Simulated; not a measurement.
# Cr10Bi6, r2SCAN: a self-consistent calculation at fixed positions

Program: an electronic-structure code (development build), plane waves with its own PAW datasets. The cell is a known structure type with other elements put in, at an estimated volume. It was generated, and needn't be a real material.

## Input

Lengths are in Å, energies in eV and positions fractional. Keys for the starting density, mixing and convergence are left out.

```yaml
crystal:
  lattice:
    - [0.0, 6.892639, 0.0]
    - [6.892639, 0.0, 0.0]
    - [3.446319, 3.446319, -6.715904]
  atoms:
    - { symbol: Cr, position: [0.816, 0.316, 0.7] }
    - { symbol: Cr, position: [0.316, 0.484, 0.7] }
    - { symbol: Cr, position: [0.484, 0.984, 0.7] }
    - { symbol: Cr, position: [0.984, 0.816, 0.7] }
    - { symbol: Cr, position: [0.684, 0.516, 0.3] }
    - { symbol: Cr, position: [0.184, 0.684, 0.3] }
    - { symbol: Cr, position: [0.016, 0.184, 0.3] }
    - { symbol: Cr, position: [0.516, 0.016, 0.3] }
    - { symbol: Cr, position: [0.0, 0.0, 0.0] }
    - { symbol: Cr, position: [0.5, 0.5, 0.0] }
    - { symbol: Bi, position: [0.25, 0.25, 0.5] }
    - { symbol: Bi, position: [0.75, 0.75, 0.5] }
    - { symbol: Bi, position: [0.125, 0.625, 0.0] }
    - { symbol: Bi, position: [0.625, 0.875, 0.0] }
    - { symbol: Bi, position: [0.875, 0.375, 0.0] }
    - { symbol: Bi, position: [0.375, 0.125, 0.0] }
kpoints:
  mp_grid: { grid: [3, 3, 3], shift: [0.0, 0.0, 0.0] }
magnetization:
  spin_polarized: false
scf:
  occupations: { method: fermi_dirac }
  lower_state_search: "off"
hamiltonian:
  pseudopotentials: { kind: paw }
  xc: r2scan
basis:
  ecutwfc: 500
```

## Result

- Free energy: -108262.9358 eV per cell, -6766.4335 eV per atom (its zero depends on the PAW datasets)
- Energy extrapolated to zero smearing: -108262.2033 eV per cell
- Valence electrons: 230
- k-points at the start of the run: 6
- Spin: not polarised

Electrons near each atom are the smooth valence density's integral over a sphere (radii in Å: Cr 1.40, Bi 1.40). The spheres may overlap, only waves up to 11 Å⁻¹ are summed, and the values aren't ionic charges.

| Atom | Electrons |
|---|---|
| Cr 1 | 12.99 |
| Cr 2 | 12.99 |
| Cr 3 | 12.99 |
| Cr 4 | 12.99 |
| Cr 5 | 12.99 |
| Cr 6 | 12.99 |
| Cr 7 | 12.99 |
| Cr 8 | 12.99 |
| Cr 9 | 13.18 |
| Cr 10 | 13.18 |
| Bi 11 | 12.96 |
| Bi 12 | 12.96 |
| Bi 13 | 13.30 |
| Bi 14 | 13.30 |
| Bi 15 | 13.30 |
| Bi 16 | 13.30 |

Long-wave Fourier components of the smooth valence density, as its integral over the cell times exp(-iG·r), in electrons:

| h k l | d, Å | Re | Im |
|---|---|---|---|
| 0 0 1 | 6.716 | 19.7 | 0.00 |
| 1 -1 0 | 4.874 | -0.26 | 0.00 |
| 1 1 1 | 4.874 | -0.26 | 0.00 |
| 1 -1 1 | 3.945 | -11.4 | 0.00 |
| 1 -1 -1 | 3.945 | -11.4 | 0.00 |
| 1 1 0 | 3.945 | -11.4 | 0.00 |
| 1 1 2 | 3.945 | -11.4 | 0.00 |
| 0 2 1 | 3.446 | -1.59 | 0.00 |
| 2 0 1 | 3.446 | -1.59 | 0.00 |
| 0 0 2 | 3.358 | 8.26 | 0.00 |
| 0 2 0 | 3.066 | 14.3 | 0.00 |
| 2 0 0 | 3.066 | 14.3 | 0.00 |
| 0 2 2 | 3.066 | 14.3 | 0.00 |
| 2 0 2 | 3.066 | 14.3 | 0.00 |

This state isn't known to be the ground state.
